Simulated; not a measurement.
# Ni2O4, PBE with spin-orbit coupling: a self-consistent calculation at fixed positions

Program: an electronic-structure code (development build), plane waves with its own PAW datasets. The cell is a known structure type with other elements put in, at an estimated volume. It was generated, and needn't be a real material.

## Input

Lengths are in Å, energies in eV and positions fractional. Keys for the starting density, mixing and convergence are left out.

```yaml
crystal:
  lattice:
    - [4.186575, 0.0, 0.0]
    - [0.0, 4.186575, 0.0]
    - [0.0, 0.0, 2.733486]
  atoms:
    - { symbol: Ni, position: [0.0, 0.0, 0.0], spin: 2, spin_axis: [-0.30268, -0.9498, 0.07919] }
    - { symbol: Ni, position: [0.5, 0.5, 0.5], spin: 2, spin_axis: [-0.30268, -0.9498, 0.07919] }
    - { symbol: O, position: [0.302, 0.302, 0.0] }
    - { symbol: O, position: [0.198, 0.802, 0.5] }
    - { symbol: O, position: [0.698, 0.698, 0.0] }
    - { symbol: O, position: [0.802, 0.198, 0.5] }
kpoints:
  mp_grid: { grid: [4, 4, 7], shift: [0.0, 0.0, 0.0] }
magnetization:
  noncollinear: true
  spin_orbit: true
scf:
  occupations: { method: fermi_dirac }
hamiltonian:
  pseudopotentials: { kind: paw_fr }
  xc: pbe
basis:
  ecutwfc: 420
```

## Result

- Free energy: -13942.6122 eV per cell, -2323.7687 eV per atom (its zero depends on the PAW datasets)
- Energy extrapolated to zero smearing: -13942.5288 eV per cell
- Valence electrons: 60
- k-points at the start of the run: 58
- Spin: spinor wavefunctions, with every site's spin moment under 0.01 μB

Electrons near each atom are the smooth valence density's integral over a sphere (radii in Å: Ni 1.38, O 0.95). The spheres may overlap, only waves up to 11 Å⁻¹ are summed, and the values aren't ionic charges.

| Atom | Electrons |
|---|---|
| Ni 1 | 19.99 |
| Ni 2 | 19.99 |
| O 3 | 5.77 |
| O 4 | 5.77 |
| O 5 | 5.77 |
| O 6 | 5.77 |

Long-wave Fourier components of the smooth valence density, as the integral over the cell of the density times exp(-iG·r), in electrons:

| h k l | d, Å | Re | Im |
|---|---|---|---|
| 1 1 0 | 2.960 | 28.2 | 0.00 |
| 1 -1 0 | 2.960 | 28.2 | 0.00 |
| 0 1 1 | 2.289 | 18.4 | 0.00 |
| 0 1 -1 | 2.289 | 18.4 | 0.00 |
| 1 0 1 | 2.289 | 18.4 | 0.00 |
| 1 0 -1 | 2.289 | 18.4 | 0.00 |
| 0 2 0 | 2.093 | 11.6 | 0.00 |
| 2 0 0 | 2.093 | 11.6 | 0.00 |
| 1 1 1 | 2.008 | -10.9 | 0.00 |
| 1 1 -1 | 2.008 | -10.9 | 0.00 |
| 1 -1 1 | 2.008 | 10.9 | 0.00 |
| 1 -1 -1 | 2.008 | 10.9 | 0.00 |
| 1 2 0 | 1.872 | 6.34 | 0.00 |
| 1 -2 0 | 1.872 | -6.34 | 0.00 |

This state isn't known to be the ground state.
